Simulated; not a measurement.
# SiCo2O4, LDA with spin-orbit coupling: a self-consistent calculation at fixed positions

Program: an electronic-structure code (development build), plane waves with its own PAW datasets. The cell is a known structure type with other elements put in, at an estimated volume. It was generated, and needn't be a real material.

## Input

Lengths are in Å, energies in eV and positions fractional. Keys for the starting density, mixing and convergence are left out.

```yaml
crystal:
  lattice:
    - [0.0, 3.31460463, 0.0]
    - [3.31460463, 0.0, 0.0]
    - [1.65730232, 1.65730232, -4.93413345]
  atoms:
    - { symbol: Si, position: [0.0, 0.0, 0.0] }
    - { symbol: Co, position: [0.374, 0.374, 0.252], spin: 3, spin_axis: [0.3034, 0.3034, -0.90327] }
    - { symbol: Co, position: [0.626, 0.626, 0.748], spin: 3, spin_axis: [0.3034, 0.3034, -0.90327] }
    - { symbol: O, position: [0.5, 0.0, 0.0] }
    - { symbol: O, position: [0.0, 0.5, 0.0] }
    - { symbol: O, position: [0.1647, 0.1647, 0.6706] }
    - { symbol: O, position: [0.8353, 0.8353, 0.3294] }
kpoints:
  mp_grid: { grid: [6, 6, 4], shift: [0.5, 0.5, 0.0] }
magnetization:
  noncollinear: true
  spin_orbit: true
scf:
  occupations: { method: fermi_dirac }
hamiltonian:
  pseudopotentials: { kind: paw_fr }
  xc: lda
basis:
  ecutwfc: 420
```

## Result

- Free energy: -12951.2380 eV per cell, -1850.1769 eV per atom (its zero depends on the PAW datasets)
- Energy extrapolated to zero smearing: -12951.1555 eV per cell
- Valence electrons: 62
- k-points at the start of the run: 45
- Spin: spinor wavefunctions
- Total spin moment of the cell: about (0.0, 0.0, -6.0) μB

Electrons near each atom are the smooth valence density's integral over a sphere (radii in Å: Si 1.40, Co 1.39, O 0.95). The spheres may overlap, only waves up to 11 Å⁻¹ are summed, and the values aren't ionic charges. The spin moments are the program's own, under a smooth weight round each atom that overlaps its neighbours', so an atom can show some of a neighbour's spin and they needn't add up to the total.

| Atom | Electrons | Spin moment (x, y, z), μB |
|---|---|---|
| Si 1 | 9.70 | 0.00, 0.00, -0.17 |
| Co 2 | 16.86 | 0.00, 0.00, -2.41 |
| Co 3 | 16.86 | 0.00, 0.00, -2.41 |
| O 4 | 6.13 | 0.00, 0.00, -0.44 |
| O 5 | 6.13 | 0.00, 0.00, -0.44 |
| O 6 | 5.82 | 0.00, 0.00, -0.39 |
| O 7 | 5.82 | 0.00, 0.00, -0.39 |

Long-wave Fourier components of the smooth valence density, as the integral over the cell of the density times exp(-iG·r), in electrons:

| h k l | d, Å | Re | Im |
|---|---|---|---|
| 0 0 1 | 4.934 | 7.51 | 0.00 |
| 0 1 1 | 3.142 | -12.1 | 0.00 |
| 1 0 1 | 3.142 | -12.1 | 0.00 |
| 0 1 0 | 3.142 | -12.1 | 0.00 |
| 1 0 0 | 3.142 | -12.1 | 0.00 |
| 0 0 2 | 2.467 | -18.4 | 0.00 |
| 1 1 1 | 2.344 | 22.0 | 0.00 |
| 1 -1 0 | 2.344 | 22.0 | 0.00 |
| 0 1 2 | 2.335 | 8.57 | 0.00 |
| 1 0 2 | 2.335 | 8.57 | 0.00 |
| 0 1 -1 | 2.335 | 8.57 | 0.00 |
| 1 0 -1 | 2.335 | 8.57 | 0.00 |
| 1 1 2 | 2.117 | -9.71 | 0.00 |
| 1 -1 1 | 2.117 | -9.71 | 0.00 |

This state isn't known to be the ground state.
